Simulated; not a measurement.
# F2Co2Si2S2, a composed functional: a self-consistent calculation at fixed positions

Program: an electronic-structure code (development build), plane waves with its own PAW datasets. The cell is disordered. It was generated, and needn't be a real material.

## Input

Lengths are in Å, energies in eV and positions fractional. Keys for the starting density, mixing and convergence are left out.

```yaml
crystal:
  lattice:
    - [4.433161, -0.374041, -0.135161]
    - [0.361015, 4.968012, 0.189691]
    - [0.497781, 0.432519, 4.805142]
  atoms:
    - { symbol: F, position: [0.632793, 0.7215, 0.995425] }
    - { symbol: F, position: [0.7056, 0.996523, 0.657714] }
    - { symbol: Co, position: [0.220603, 0.902275, 0.826621] }
    - { symbol: Co, position: [0.079505, 0.37015, 0.551412] }
    - { symbol: Si, position: [0.986989, 0.448068, 0.049708] }
    - { symbol: Si, position: [0.018869, 0.876177, 0.34225] }
    - { symbol: S, position: [0.580477, 0.612939, 0.569141] }
    - { symbol: S, position: [0.588942, 0.103314, 0.125355] }
kpoints:
  mp_grid: { grid: [4, 4, 4], shift: [0.5, 0.0, 0.5] }
magnetization:
  spin_polarized: false
scf:
  occupations: { method: fermi_dirac, width: 0.0945 }
  lower_state_search: "off"
hamiltonian:
  pseudopotentials: { kind: paw }
  xc: { exchange: { rpw86: 0.2, slater: 0.8 }, correlation: lyp }
basis:
  ecutwfc: 420
```

## Result

- Free energy: -14637.2843 eV per cell, -1829.6605 eV per atom (its zero depends on the PAW datasets)
- Energy extrapolated to zero smearing: -14637.1628 eV per cell
- Valence electrons: 68
- k-points at the start of the run: 32
- Spin: not polarised

Electrons near each atom are the smooth valence density's integral over a sphere (radii in Å: F 0.96, Co 1.39, Si 1.40, S 1.32). The spheres may overlap, only waves up to 11 Å⁻¹ are summed, and the values aren't ionic charges.

| Atom | Electrons |
|---|---|
| F 1 | 6.71 |
| F 2 | 6.67 |
| Co 3 | 16.48 |
| Co 4 | 16.50 |
| Si 5 | 3.22 |
| Si 6 | 3.29 |
| S 7 | 5.23 |
| S 8 | 5.22 |

Long-wave Fourier components of the smooth valence density, as its integral over the cell times exp(-iG·r), in electrons:

| h k l | d, Å | Re | Im |
|---|---|---|---|
| 0 1 0 | 4.939 | 6.74 | 5.14 |
| 0 0 1 | 4.796 | -4.33 | 19.4 |
| 1 0 0 | 4.441 | 6.93 | -6.82 |
| 0 1 1 | 3.699 | 6.38 | 22.7 |
| 1 0 1 | 3.373 | -2.37 | 4.85 |
| 1 -1 0 | 3.338 | -6.06 | 8.83 |
| 1 1 0 | 3.267 | -8.23 | -11.9 |
| 0 1 -1 | 3.229 | 16.6 | 5.84 |
| 1 0 -1 | 3.155 | -20.5 | -2.55 |
| 1 1 1 | 2.893 | 18.0 | -0.95 |
| 1 -1 -1 | 2.794 | 0.16 | -12.1 |
| 1 -1 1 | 2.689 | 2.63 | -20.0 |
| 1 1 -1 | 2.541 | 3.87 | -7.44 |
| 0 2 0 | 2.469 | 4.44 | 17.7 |

This state isn't known to be the ground state.
